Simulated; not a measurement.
# Nd2Fe2Si4, PBE: a self-consistent calculation at fixed positions

Program: an electronic-structure code (development build), plane waves with its own PAW datasets. The cell is disordered. It was generated, and needn't be a real material.

## Input

Lengths are in Å, energies in eV and positions fractional. Keys for the starting density, mixing and convergence are left out.

```yaml
crystal:
  lattice:
    - [5.697828, -0.44236, 0.054647]
    - [-0.520729, 5.955956, -0.690366]
    - [0.170886, -0.8261, 4.707403]
  atoms:
    - { symbol: Nd, position: [0.055652, 0.522597, 0.626465] }
    - { symbol: Nd, position: [0.883266, 0.885651, 0.274565] }
    - { symbol: Fe, position: [0.391056, 0.929267, 0.152779] }
    - { symbol: Fe, position: [0.556744, 0.581331, 0.806756] }
    - { symbol: Si, position: [0.40654, 0.165655, 0.654072] }
    - { symbol: Si, position: [0.698088, 0.026169, 0.83152] }
    - { symbol: Si, position: [0.755578, 0.395342, 0.131451] }
    - { symbol: Si, position: [0.0851, 0.207863, 0.963476] }
kpoints:
  mp_grid: { grid: [3, 3, 4], shift: [0.0, 0.5, 0.0] }
magnetization:
  spin_polarized: false
scf:
  occupations: { method: fermi_dirac }
  lower_state_search: "off"
hamiltonian:
  pseudopotentials: { kind: paw }
  xc: pbe
basis:
  ecutwfc: 420
```

## Result

- Free energy: -26161.2819 eV per cell, -3270.1602 eV per atom (its zero depends on the PAW datasets)
- Energy extrapolated to zero smearing: -26160.6959 eV per cell
- Valence electrons: 76
- k-points at the start of the run: 19
- Spin: not polarised

Electrons near each atom are the smooth valence density's integral over a sphere (radii in Å: Nd 1.40, Fe 1.40, Si 1.40). The spheres may overlap, only waves up to 11 Å⁻¹ are summed, and the values aren't ionic charges.

| Atom | Electrons |
|---|---|
| Nd 1 | 11.62 |
| Nd 2 | 11.75 |
| Fe 3 | 15.59 |
| Fe 4 | 15.59 |
| Si 5 | 3.55 |
| Si 6 | 3.92 |
| Si 7 | 3.55 |
| Si 8 | 3.66 |

Long-wave Fourier components of the smooth valence density, as the integral over the cell of the density times exp(-iG·r), in electrons:

| h k l | d, Å | Re | Im |
|---|---|---|---|
| 0 1 0 | 5.697 | 0.57 | 14.7 |
| 1 0 0 | 5.638 | -7.03 | 2.05 |
| 0 0 1 | 4.581 | 8.12 | 1.64 |
| 1 -1 0 | 4.356 | -0.26 | 0.61 |
| 0 1 -1 | 4.193 | 2.92 | 31.8 |
| 1 1 0 | 3.730 | -4.91 | -9.86 |
| 1 -1 1 | 3.584 | -4.85 | 8.35 |
| 1 0 1 | 3.576 | -16.4 | -5.23 |
| 1 0 -1 | 3.534 | -11.0 | 4.41 |
| 1 1 -1 | 3.180 | 2.61 | -18.6 |
| 0 1 1 | 3.161 | 9.85 | -23.7 |
| 1 -1 -1 | 2.853 | 6.11 | -9.71 |
| 0 2 0 | 2.848 | 19.5 | 2.77 |
| 2 0 0 | 2.819 | 14.9 | 5.32 |

This state isn't known to be the ground state. Spin polarisation was switched off, and a magnetic state may lie much lower.
